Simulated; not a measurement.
# Ag2Ce2, PBE: a self-consistent calculation at fixed positions

Program: an electronic-structure code (development build), plane waves with its own PAW datasets. The cell matches entry 1509183 of the Crystallography Open Database, at 1.047 times its volume per atom.

## Input

Lengths are in Å, energies in eV and positions fractional. Keys for the starting density, mixing and convergence are left out.

```yaml
crystal:
  lattice:
    - [3.83875393, 0.0, 3.83875393]
    - [0.0, 3.83875393, 0.0]
    - [3.83875393, 0.0, -3.83875393]
  atoms:
    - { symbol: Ag, position: [0.0, 0.0, 0.0] }
    - { symbol: Ag, position: [0.5, 0.0, 0.5] }
    - { symbol: Ce, position: [0.0, 0.5, 0.5], spin: 1.0 }
    - { symbol: Ce, position: [0.5, 0.5, 0.0], spin: 1.0 }
kpoints:
  mp_grid: { grid: [4, 5, 4], shift: [0.0, 0.5, 0.0] }
magnetization:
  spin_polarized: true
scf:
  occupations: { method: fermi_dirac, width: 0.0937 }
hamiltonian:
  pseudopotentials: { kind: paw }
  xc: pbe
basis:
  ecutwfc: 420
```

## Result

- Free energy: -28332.7146 eV per cell, -7083.1786 eV per atom (its zero depends on the PAW datasets)
- Energy extrapolated to zero smearing: -28332.4832 eV per cell
- Valence electrons: 62
- k-points at the start of the run: 42 (the crystal's symmetry wasn't imposed)
- Spin: collinear
- Total spin moment of the cell: about 2.4 μB

Electrons near each atom are the smooth valence density's integral over a sphere (radii in Å: Ag 1.40, Ce 1.40). The spheres may overlap, only waves up to 11 Å⁻¹ are summed, and the values aren't ionic charges. The spin moments are the program's own, from other spheres that don't overlap.

| Atom | Electrons | Spin moment, μB |
|---|---|---|
| Ag 1 | 18.05 | 0.02 |
| Ag 2 | 18.05 | 0.02 |
| Ce 3 | 9.27 | 1.05 |
| Ce 4 | 9.27 | 1.05 |

Long-wave Fourier components of the smooth valence density, as its integral over the cell times exp(-iG·r), in electrons:

| h k l | d, Å | Re | Im |
|---|---|---|---|
| 0 1 0 | 3.839 | 16.6 | 0.00 |
| 1 0 1 | 3.839 | 16.6 | 0.00 |
| 1 0 -1 | 3.839 | 16.6 | 0.00 |
| 0 0 2 | 2.714 | 30.9 | 0.00 |
| 1 1 1 | 2.714 | 30.9 | 0.00 |
| 1 1 -1 | 2.714 | 30.9 | 0.00 |
| 1 -1 1 | 2.714 | 30.9 | 0.00 |
| 1 -1 -1 | 2.714 | 30.9 | 0.00 |
| 2 0 0 | 2.714 | 30.9 | 0.00 |
| 0 1 2 | 2.216 | 14.1 | 0.00 |
| 0 1 -2 | 2.216 | 14.1 | 0.00 |
| 2 1 0 | 2.216 | 14.1 | 0.00 |
| 2 -1 0 | 2.216 | 14.1 | 0.00 |
| 0 2 0 | 1.919 | 18.3 | 0.00 |

This state isn't known to be the ground state. An open f shell has many self-consistent states, and a run often ends in a higher one.
